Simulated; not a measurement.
# Se8Cu4Sm4, PBE: a self-consistent calculation at fixed positions

Program: an electronic-structure code (development build), plane waves with its own PAW datasets. The cell is strained, with displaced atoms. It was generated, and needn't be a real material.

## Input

Lengths are in Å, energies in eV and positions fractional. Keys for the starting density, mixing and convergence are left out.

```yaml
crystal:
  lattice:
    - [6.497621, 0.013081, 0.019385]
    - [0.014488, 7.266468, 0.006949]
    - [-0.833527, 0.004886, 6.77669]
  atoms:
    - { symbol: Se, position: [0.113165, 0.402057, 0.27827] }
    - { symbol: Se, position: [0.906814, 0.888236, 0.221993] }
    - { symbol: Se, position: [0.905827, 0.628947, 0.720645] }
    - { symbol: Se, position: [0.086914, 0.099755, 0.799723] }
    - { symbol: Cu, position: [0.085712, 0.649367, 0.037193] }
    - { symbol: Cu, position: [0.929643, 0.163985, 0.457933] }
    - { symbol: Cu, position: [0.937544, 0.334066, 0.975284] }
    - { symbol: Cu, position: [0.081629, 0.834402, 0.549595] }
    - { symbol: Sm, position: [0.314175, 0.04811, 0.193402] }
    - { symbol: Sm, position: [0.683824, 0.549442, 0.307951] }
    - { symbol: Sm, position: [0.705609, 0.958624, 0.812294] }
    - { symbol: Sm, position: [0.31052, 0.444847, 0.678741] }
    - { symbol: Se, position: [0.582548, 0.258052, 0.999138] }
    - { symbol: Se, position: [0.414272, 0.763822, 0.501853] }
    - { symbol: Se, position: [0.418535, 0.725458, 0.003523] }
    - { symbol: Se, position: [0.559904, 0.231538, 0.484356] }
kpoints:
  mp_grid: { grid: [3, 3, 3], shift: [0.5, 0.0, 0.0] }
magnetization:
  spin_polarized: false
scf:
  occupations: { method: fermi_dirac }
  lower_state_search: "off"
hamiltonian:
  pseudopotentials: { kind: paw }
  xc: pbe
basis:
  ecutwfc: 420
```

## Result

- Free energy: -103231.2845 eV per cell, -6451.9553 eV per atom (its zero depends on the PAW datasets)
- Energy extrapolated to zero smearing: -103229.7409 eV per cell
- Valence electrons: 268
- k-points at the start of the run: 14
- Spin: not polarised

Electrons near each atom are the smooth valence density's integral over a sphere (radii in Å: Se 1.40, Cu 1.40, Sm 1.40). The spheres may overlap, only waves up to 11 Å⁻¹ are summed, and the values aren't ionic charges.

| Atom | Electrons |
|---|---|
| Se 1 | 15.26 |
| Se 2 | 15.21 |
| Se 3 | 15.26 |
| Se 4 | 15.27 |
| Cu 5 | 18.88 |
| Cu 6 | 18.57 |
| Cu 7 | 18.79 |
| Cu 8 | 18.88 |
| Sm 9 | 13.78 |
| Sm 10 | 13.76 |
| Sm 11 | 13.82 |
| Sm 12 | 13.78 |
| Se 13 | 15.26 |
| Se 14 | 15.28 |
| Se 15 | 15.27 |
| Se 16 | 15.26 |

Long-wave Fourier components of the smooth valence density, as its integral over the cell times exp(-iG·r), in electrons:

| h k l | d, Å | Re | Im |
|---|---|---|---|
| 0 1 0 | 7.266 | 0.04 | 0.99 |
| 0 0 1 | 6.779 | 1.84 | -3.21 |
| 1 0 0 | 6.451 | 39.8 | -5.99 |
| 1 0 -1 | 4.979 | 4.85 | -1.90 |
| 0 1 1 | 4.962 | -17.9 | 1.47 |
| 0 1 -1 | 4.952 | -9.44 | -5.98 |
| 1 1 0 | 4.834 | 20.0 | 6.90 |
| 1 -1 0 | 4.814 | -16.4 | 2.59 |
| 1 0 1 | 4.418 | 2.75 | 5.20 |
| 1 1 -1 | 4.111 | -9.96 | -4.30 |
| 1 -1 -1 | 4.104 | -16.9 | 1.91 |
| 1 1 1 | 3.782 | -33.7 | 0.85 |
| 1 -1 1 | 3.768 | -31.6 | 7.43 |
| 0 2 0 | 3.633 | -32.6 | -5.05 |

This state isn't known to be the ground state.
